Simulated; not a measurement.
# LaTe, a composed functional: a self-consistent calculation at fixed positions

Program: an electronic-structure code (development build), plane waves with its own PAW datasets. The cell is a known structure type with other elements put in, then strained and with its atoms displaced. It was generated, and needn't be a real material.

## Input

Lengths are in Å, energies in eV and positions fractional. Keys for the starting density, mixing and convergence are left out.

```yaml
crystal:
  lattice:
    - [-0.005077, 3.279611, 3.235392]
    - [3.258936, 0.008495, 3.22182]
    - [3.244506, 3.251609, 0.022925]
  atoms:
    - { symbol: La, position: [0.023336, 0.986535, 0.028381] }
    - { symbol: Te, position: [0.432985, 0.484256, 0.435009] }
kpoints:
  mp_grid: { grid: [3, 3, 3], shift: [0, 0, 0] }
magnetization:
  spin_polarized: false
scf:
  occupations: { method: fermi_dirac, width: 0.0322 }
hamiltonian:
  pseudopotentials: { kind: paw }
  xc:
    exchange: pbe
    correlation: pbe
    exx: { coeff: 0.241, omega: 0.159 }
basis:
  ecutwfc: 420
```

## Result

The hybrid ran on the mesh above. Its free energy and density were then corrected to a 5×5×5 mesh, by adding the change that a PBE run showed between the two meshes.

- Free energy: -13240.6479 eV per cell, -6620.3239 eV per atom (its zero depends on the PAW datasets)
- Valence electrons: 27
- k-points at the start of the run: 14
- Spin: not polarised

Electrons near each atom are the smooth valence density's integral over a sphere (radii in Å: La 1.40, Te 1.40). The spheres may overlap, only waves up to 11 Å⁻¹ are summed, and the values aren't ionic charges.

| Atom | Electrons |
|---|---|
| La 1 | 8.29 |
| Te 2 | 14.39 |

Long-wave Fourier components of the smooth valence density, as its integral over the cell times exp(-iG·r), in electrons:

| h k l | d, Å | Re | Im |
|---|---|---|---|
| 1 0 0 | 3.764 | -4.80 | -5.44 |
| 1 1 1 | 3.756 | -1.33 | -10.3 |
| 0 1 0 | 3.743 | -5.72 | -0.66 |
| 0 0 1 | 3.721 | -4.88 | -5.41 |
| 1 0 1 | 3.261 | 11.0 | 5.98 |
| 0 1 1 | 3.254 | 13.3 | 4.46 |
| 1 1 0 | 3.217 | 13.1 | 4.68 |
| 1 -1 0 | 2.311 | 8.94 | 1.76 |
| 2 1 1 | 2.303 | 3.65 | 6.12 |
| 1 1 2 | 2.297 | 3.68 | 6.05 |
| 1 2 1 | 2.291 | 5.88 | 5.76 |
| 1 0 -1 | 2.284 | 9.28 | 0.16 |
| 0 1 -1 | 2.277 | 8.72 | -1.59 |
| 2 0 1 | 1.973 | -0.58 | -6.07 |

This state isn't known to be the ground state.
